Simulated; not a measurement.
# Se4In2Zn, PBE: a self-consistent calculation at fixed positions

Program: an electronic-structure code (development build), plane waves with its own PAW datasets. The cell matches entry 1537376 of the Crystallography Open Database, at 1.047 times its volume per atom.

## Input

Lengths are in Å, energies in eV and positions fractional. Keys for the starting density, mixing and convergence are left out.

```yaml
crystal:
  lattice:
    - [0.0, 5.79984, 0.0]
    - [5.79984, 0.0, 0.0]
    - [2.89992, 2.89992, -5.798824]
  atoms:
    - { symbol: Se, position: [0.35, 0.39, 0.74] }
    - { symbol: Se, position: [0.61, 0.09, 0.26] }
    - { symbol: Se, position: [0.91, 0.87, 0.74] }
    - { symbol: Se, position: [0.13, 0.65, 0.26] }
    - { symbol: In, position: [0.75, 0.25, 0.5] }
    - { symbol: Zn, position: [0.0, 0.0, 0.0] }
    - { symbol: In, position: [0.5, 0.5, 0.0] }
kpoints:
  mp_grid: { grid: [4, 4, 3], shift: [0.0, 0.0, 0.5] }
magnetization:
  spin_polarized: false
scf:
  occupations: { method: fermi_dirac }
  lower_state_search: "off"
hamiltonian:
  pseudopotentials: { kind: paw }
  xc: pbe
basis:
  ecutwfc: 420
```

## Result

- Free energy: -36395.2337 eV per cell, -5199.3191 eV per atom (its zero depends on the PAW datasets)
- Energy extrapolated to zero smearing: -36395.2337 eV per cell
- Valence electrons: 102
- k-points at the start of the run: 26
- Spin: not polarised

Electrons near each atom are the smooth valence density's integral over a sphere (radii in Å: Se 1.40, In 1.40, Zn 1.40). The spheres may overlap, only waves up to 11 Å⁻¹ are summed, and the values aren't ionic charges.

| Atom | Electrons |
|---|---|
| Se 1 | 15.02 |
| Se 2 | 15.02 |
| Se 3 | 15.02 |
| Se 4 | 15.02 |
| In 5 | 11.46 |
| Zn 6 | 11.26 |
| In 7 | 11.47 |

Long-wave Fourier components of the smooth valence density, as its integral over the cell times exp(-iG·r), in electrons:

| h k l | d, Å | Re | Im |
|---|---|---|---|
| 0 0 1 | 5.799 | 7.06 | 0.00 |
| 0 1 0 | 5.187 | 2.33 | -5.31 |
| 1 0 0 | 5.187 | 2.33 | 5.31 |
| 0 1 1 | 5.187 | 2.33 | 5.31 |
| 1 0 1 | 5.187 | 2.33 | -5.31 |
| 1 1 1 | 4.101 | 8.94 | 0.00 |
| 1 -1 0 | 4.101 | 8.94 | 0.00 |
| 1 1 0 | 3.348 | 25.4 | 45.7 |
| 1 1 2 | 3.348 | 25.4 | -45.7 |
| 1 -1 1 | 3.348 | 25.4 | 45.7 |
| 1 -1 -1 | 3.348 | 25.4 | -45.7 |
| 0 1 2 | 3.217 | -1.40 | -11.4 |
| 0 1 -1 | 3.217 | -1.40 | 11.4 |
| 1 0 2 | 3.217 | -1.40 | 11.4 |

This state isn't known to be the ground state.
